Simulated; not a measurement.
# H3BK, PBE: a self-consistent calculation at fixed positions

Program: an electronic-structure code (development build), plane waves with its own PAW datasets. The cell is a known structure type with other elements put in, then strained and with its atoms displaced. It was generated, and needn't be a real material.

## Input

Lengths are in Å, energies in eV and positions fractional. Keys for the starting density, mixing and convergence are left out.

```yaml
crystal:
  lattice:
    - [3.716104, -0.000609, 0.007406]
    - [-0.000609, 3.759225, 0.024342]
    - [0.007406, 0.024342, 3.735048]
  atoms:
    - { symbol: H, position: [0.937578, 0.495176, 0.479598] }
    - { symbol: H, position: [0.52475, 0.976946, 0.495374] }
    - { symbol: H, position: [0.465999, 0.510712, 0.997373] }
    - { symbol: B, position: [0.426711, 0.487065, 0.522949] }
    - { symbol: K, position: [0.026048, 0.035276, 0.002588] }
kpoints:
  mp_grid: { grid: [5, 5, 5], shift: [0.0, 0.5, 0.0] }
magnetization:
  spin_polarized: false
scf:
  occupations: { method: cold, width: 0.0356 }
  lower_state_search: "off"
hamiltonian:
  pseudopotentials: { kind: paw }
  xc: pbe
basis:
  ecutwfc: 420
```

## Result

- Free energy: -1738.3751 eV per cell, -347.6750 eV per atom (its zero depends on the PAW datasets)
- Energy extrapolated to zero smearing: -1738.3748 eV per cell
- Valence electrons: 15
- k-points at the start of the run: 63
- Spin: not polarised

Electrons near each atom are the smooth valence density's integral over a sphere (radii in Å: H 0.66, B 1.15, K 1.40). The spheres may overlap, only waves up to 11 Å⁻¹ are summed, and the values aren't ionic charges.

| Atom | Electrons |
|---|---|
| H 1 | 0.57 |
| H 2 | 0.57 |
| H 3 | 0.58 |
| B 4 | 2.22 |
| K 5 | 7.93 |

Long-wave Fourier components of the smooth valence density, as its integral over the cell times exp(-iG·r), in electrons:

| h k l | d, Å | Re | Im |
|---|---|---|---|
| 0 1 0 | 3.759 | 3.35 | -1.34 |
| 0 0 1 | 3.735 | 3.50 | 0.05 |
| 1 0 0 | 3.716 | 3.53 | -1.51 |
| 0 1 1 | 2.667 | 4.72 | -1.10 |
| 1 -1 0 | 2.643 | 4.76 | 0.76 |
| 1 1 0 | 2.642 | 4.37 | -1.31 |
| 1 0 1 | 2.639 | 4.75 | -1.00 |
| 0 1 -1 | 2.632 | 4.64 | -0.75 |
| 1 0 -1 | 2.629 | 4.57 | -0.46 |
| 1 1 1 | 2.169 | 4.02 | -1.19 |
| 1 -1 -1 | 2.164 | 4.31 | 0.06 |
| 1 -1 1 | 2.151 | 4.19 | 0.26 |
| 1 1 -1 | 2.145 | 4.14 | -1.35 |
| 0 2 0 | 1.879 | 3.67 | -0.96 |

This state isn't known to be the ground state.
